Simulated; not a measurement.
# Er4O8Na4, PBE: a self-consistent calculation at fixed positions

Program: an electronic-structure code (development build), plane waves with its own PAW datasets. The cell matches entry 1533712 of the Crystallography Open Database, at 1.046 times its volume per atom.

## Input

Lengths are in Å, energies in eV and positions fractional. Keys for the starting density, mixing and convergence are left out.

```yaml
crystal:
  lattice:
    - [-0.072582, 6.667864, 3.354869]
    - [4.96467, 0.0, 3.354869]
    - [5.109834, 0.0, -3.354869]
  atoms:
    - { symbol: Er, position: [0.634, 0.683, 0.067] }
    - { symbol: Er, position: [0.366, 0.317, 0.933] }
    - { symbol: O, position: [0.114, 0.177, 0.035] }
    - { symbol: O, position: [0.114, 0.709, 0.579] }
    - { symbol: O, position: [0.886, 0.823, 0.965] }
    - { symbol: O, position: [0.886, 0.291, 0.421] }
    - { symbol: Na, position: [0.144, 0.428, 0.322] }
    - { symbol: Na, position: [0.856, 0.572, 0.678] }
    - { symbol: O, position: [0.614, 0.949, 0.255] }
    - { symbol: O, position: [0.614, 0.437, 0.859] }
    - { symbol: O, position: [0.386, 0.051, 0.745] }
    - { symbol: O, position: [0.386, 0.563, 0.141] }
    - { symbol: Er, position: [0.114, 0.943, 0.807] }
    - { symbol: Er, position: [0.886, 0.057, 0.193] }
    - { symbol: Na, position: [0.622, 0.189, 0.561] }
    - { symbol: Na, position: [0.378, 0.811, 0.439] }
kpoints:
  mp_grid: { grid: [3, 4, 4], shift: [0.5, 0.5, 0.0] }
magnetization:
  spin_polarized: false
scf:
  occupations: { method: fermi_dirac }
  lower_state_search: "off"
hamiltonian:
  pseudopotentials: { kind: paw }
  xc: pbe
basis:
  ecutwfc: 420
```

## Result

- Free energy: -58849.2685 eV per cell, -3678.0793 eV per atom (its zero depends on the PAW datasets)
- Energy extrapolated to zero smearing: -58848.1906 eV per cell
- Valence electrons: 172
- k-points at the start of the run: 24
- Spin: not polarised

Electrons near each atom are the smooth valence density's integral over a sphere (radii in Å: Er 1.40, O 0.95, Na 1.40). The spheres may overlap, only waves up to 11 Å⁻¹ are summed, and the values aren't ionic charges.

| Atom | Electrons |
|---|---|
| Er 1 | 20.14 |
| Er 2 | 20.14 |
| O 3 | 5.64 |
| O 4 | 5.64 |
| O 5 | 5.64 |
| O 6 | 5.64 |
| Na 7 | 8.38 |
| Na 8 | 8.38 |
| O 9 | 5.65 |
| O 10 | 5.65 |
| O 11 | 5.65 |
| O 12 | 5.65 |
| Er 13 | 20.09 |
| Er 14 | 20.09 |
| Na 15 | 8.36 |
| Na 16 | 8.36 |

Long-wave Fourier components of the smooth valence density, as its integral over the cell times exp(-iG·r), in electrons:

| h k l | d, Å | Re | Im |
|---|---|---|---|
| 1 0 0 | 6.668 | 1.84 | 0.00 |
| 0 0 1 | 5.195 | 33.3 | 0.00 |
| 1 0 -1 | 5.195 | -33.3 | 0.00 |
| 0 1 0 | 5.108 | 13.7 | 0.00 |
| 1 1 0 | 5.108 | 13.7 | 0.00 |
| 1 1 1 | 4.019 | -1.84 | 0.00 |
| 1 -1 -1 | 4.019 | 1.84 | 0.00 |
| 1 0 1 | 3.491 | 9.57 | 0.00 |
| 2 0 -1 | 3.491 | -9.57 | 0.00 |
| 1 -1 0 | 3.465 | 29.5 | 0.00 |
| 2 1 0 | 3.465 | 29.5 | 0.00 |
| 2 0 0 | 3.334 | 3.41 | 0.00 |
| 0 1 -1 | 2.997 | -0.58 | 0.00 |
| 2 1 -1 | 2.997 | 0.58 | 0.00 |

This state isn't known to be the ground state.
